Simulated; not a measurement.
# Cu2W2O8, PBE +U: a self-consistent calculation at fixed positions

Program: an electronic-structure code (development build), plane waves with its own PAW datasets. The cell matches entry 1008036 of the Crystallography Open Database, at 0.998 times its volume per atom.

## Input

Lengths are in Å, energies in eV and positions fractional. Keys for the starting density, mixing and convergence are left out.

```yaml
crystal:
  lattice:
    - [4.69307895, 0.0, 0.0]
    - [0.73102269, 5.77852084, 0.0]
    - [-0.20733328, -0.11340975, 4.86441771]
  atoms:
    - { symbol: Cu, position: [0.4962, 0.6621, 0.2362] }
    - { symbol: Cu, position: [0.5038, 0.3379, 0.7638] }
    - { symbol: W, position: [0.0166, 0.1745, 0.267] }
    - { symbol: W, position: [0.9834, 0.8255, 0.733] }
    - { symbol: O, position: [0.2481, 0.3556, 0.4171] }
    - { symbol: O, position: [0.7519, 0.6444, 0.5829] }
    - { symbol: O, position: [0.2243, 0.8769, 0.4324] }
    - { symbol: O, position: [0.7757, 0.1231, 0.5676] }
    - { symbol: O, position: [0.7293, 0.3859, 0.0956] }
    - { symbol: O, position: [0.2707, 0.6141, 0.9044] }
    - { symbol: O, position: [0.7845, 0.9036, 0.0512] }
    - { symbol: O, position: [0.2155, 0.0964, 0.9488] }
kpoints:
  mp_grid: { grid: [4, 3, 4], shift: [0.0, 0.5, 0.5] }
magnetization:
  spin_polarized: true
scf:
  occupations: { method: gaussian, width: 0.0214 }
hamiltonian:
  pseudopotentials: { kind: paw }
  xc: pbe
  hubbard:
    projectors: all-electron-ortho-atomic
    sites: [{ species: Cu, l: d, u_eff: 6.22 }]
basis:
  ecutwfc: 420
```

## Result

- Free energy: -38556.2871 eV per cell, -3213.0239 eV per atom (its zero depends on the PAW datasets)
- Energy extrapolated to zero smearing: -38556.2871 eV per cell
- Valence electrons: 114
- k-points at the start of the run: 24 (the crystal's symmetry wasn't imposed)
- Spin: collinear
- Total spin moment of the cell: about 0.0 μB

Electrons near each atom are the smooth valence density's integral over a sphere (radii in Å: Cu 1.40, W 1.40, O 0.95). The spheres may overlap, only waves up to 11 Å⁻¹ are summed, and the values aren't ionic charges. The spin moments are the program's own, from other spheres that don't overlap.

| Atom | Electrons | Spin moment, μB |
|---|---|---|
| Cu 1 | 18.91 | 0.70 |
| Cu 2 | 18.91 | -0.70 |
| W 3 | 13.64 | 0.00 |
| W 4 | 13.64 | 0.00 |
| O 5 | 5.82 | -0.03 |
| O 6 | 5.82 | 0.03 |
| O 7 | 5.81 | 0.03 |
| O 8 | 5.81 | -0.03 |
| O 9 | 5.77 | -0.01 |
| O 10 | 5.77 | 0.01 |
| O 11 | 5.74 | 0.00 |
| O 12 | 5.74 | 0.00 |

Long-wave Fourier components of the smooth valence density, as its integral over the cell times exp(-iG·r), in electrons:

| h k l | d, Å | Re | Im |
|---|---|---|---|
| 0 1 0 | 5.777 | -6.02 | 0.00 |
| 0 0 1 | 4.864 | 0.77 | 0.00 |
| 1 0 0 | 4.652 | -10.4 | 0.00 |
| 1 1 0 | 3.866 | 27.4 | 0.00 |
| 0 1 -1 | 3.764 | -9.99 | 0.00 |
| 0 1 1 | 3.679 | 6.37 | 0.00 |
| 1 0 -1 | 3.430 | -2.15 | 0.00 |
| 1 -1 0 | 3.421 | 27.8 | 0.00 |
| 1 0 1 | 3.298 | -7.48 | 0.00 |
| 1 1 -1 | 3.100 | 40.9 | 0.00 |
| 1 1 1 | 2.958 | -34.4 | 0.00 |
| 0 2 0 | 2.889 | -18.4 | 0.00 |
| 1 -1 -1 | 2.819 | -31.5 | 0.00 |
| 1 -1 1 | 2.779 | 33.6 | 0.00 |

This state isn't known to be the ground state.
